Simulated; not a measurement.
# Os2As4, r2SCAN: a self-consistent calculation at fixed positions

Program: an electronic-structure code (development build), plane waves with its own PAW datasets. The cell is strained, with displaced atoms. It was generated, and needn't be a real material.

## Input

Lengths are in Å, energies in eV and positions fractional. Keys for the starting density, mixing and convergence are left out.

```yaml
crystal:
  lattice:
    - [5.398345, 0.021348, -0.030818]
    - [0.024419, 6.325973, 0.02927]
    - [-0.017157, 0.014246, 2.991003]
  atoms:
    - { symbol: Os, position: [0.038667, 0.009226, 0.972594] }
    - { symbol: Os, position: [0.461115, 0.503076, 0.420305] }
    - { symbol: As, position: [0.185245, 0.347569, 0.985584] }
    - { symbol: As, position: [0.837263, 0.636452, 0.965722] }
    - { symbol: As, position: [0.678341, 0.153741, 0.470981] }
    - { symbol: As, position: [0.316714, 0.879754, 0.398475] }
kpoints:
  mp_grid: { grid: [4, 3, 6], shift: [0.0, 0.0, 0.5] }
magnetization:
  spin_polarized: false
scf:
  occupations: { method: cold, width: 0.0109 }
  lower_state_search: "off"
hamiltonian:
  pseudopotentials: { kind: paw }
  xc: r2scan
basis:
  ecutwfc: 500
```

## Result

- Free energy: -42253.0542 eV per cell, -7042.1757 eV per atom (its zero depends on the PAW datasets)
- Energy extrapolated to zero smearing: -42253.0542 eV per cell
- Valence electrons: 92
- k-points at the start of the run: 36
- Spin: not polarised

Electrons near each atom are the smooth valence density's integral over a sphere (radii in Å: Os 1.40, As 1.40). The spheres may overlap, only waves up to 11 Å⁻¹ are summed, and the values aren't ionic charges.

| Atom | Electrons |
|---|---|
| Os 1 | 15.48 |
| Os 2 | 15.21 |
| As 3 | 14.81 |
| As 4 | 14.08 |
| As 5 | 14.17 |
| As 6 | 14.83 |

Long-wave Fourier components of the smooth valence density, as the integral over the cell of the density times exp(-iG·r), in electrons:

| h k l | d, Å | Re | Im |
|---|---|---|---|
| 0 1 0 | 6.326 | 0.86 | -3.20 |
| 1 0 0 | 5.398 | 0.97 | -7.49 |
| 1 1 0 | 4.122 | 9.06 | -1.26 |
| 1 -1 0 | 4.090 | 9.91 | -3.05 |
| 0 2 0 | 3.163 | 11.1 | -1.25 |
| 0 0 1 | 2.991 | 2.89 | -7.62 |
| 1 2 0 | 2.738 | 31.4 | -7.73 |
| 1 -2 0 | 2.720 | -32.7 | -3.68 |
| 0 1 1 | 2.714 | -5.07 | -0.41 |
| 2 0 0 | 2.699 | -8.48 | 1.10 |
| 0 1 -1 | 2.694 | -8.59 | 2.60 |
| 1 0 -1 | 2.629 | 34.5 | -11.7 |
| 1 0 1 | 2.603 | 24.3 | 6.87 |
| 2 1 0 | 2.490 | -22.7 | -5.42 |

This state isn't known to be the ground state.
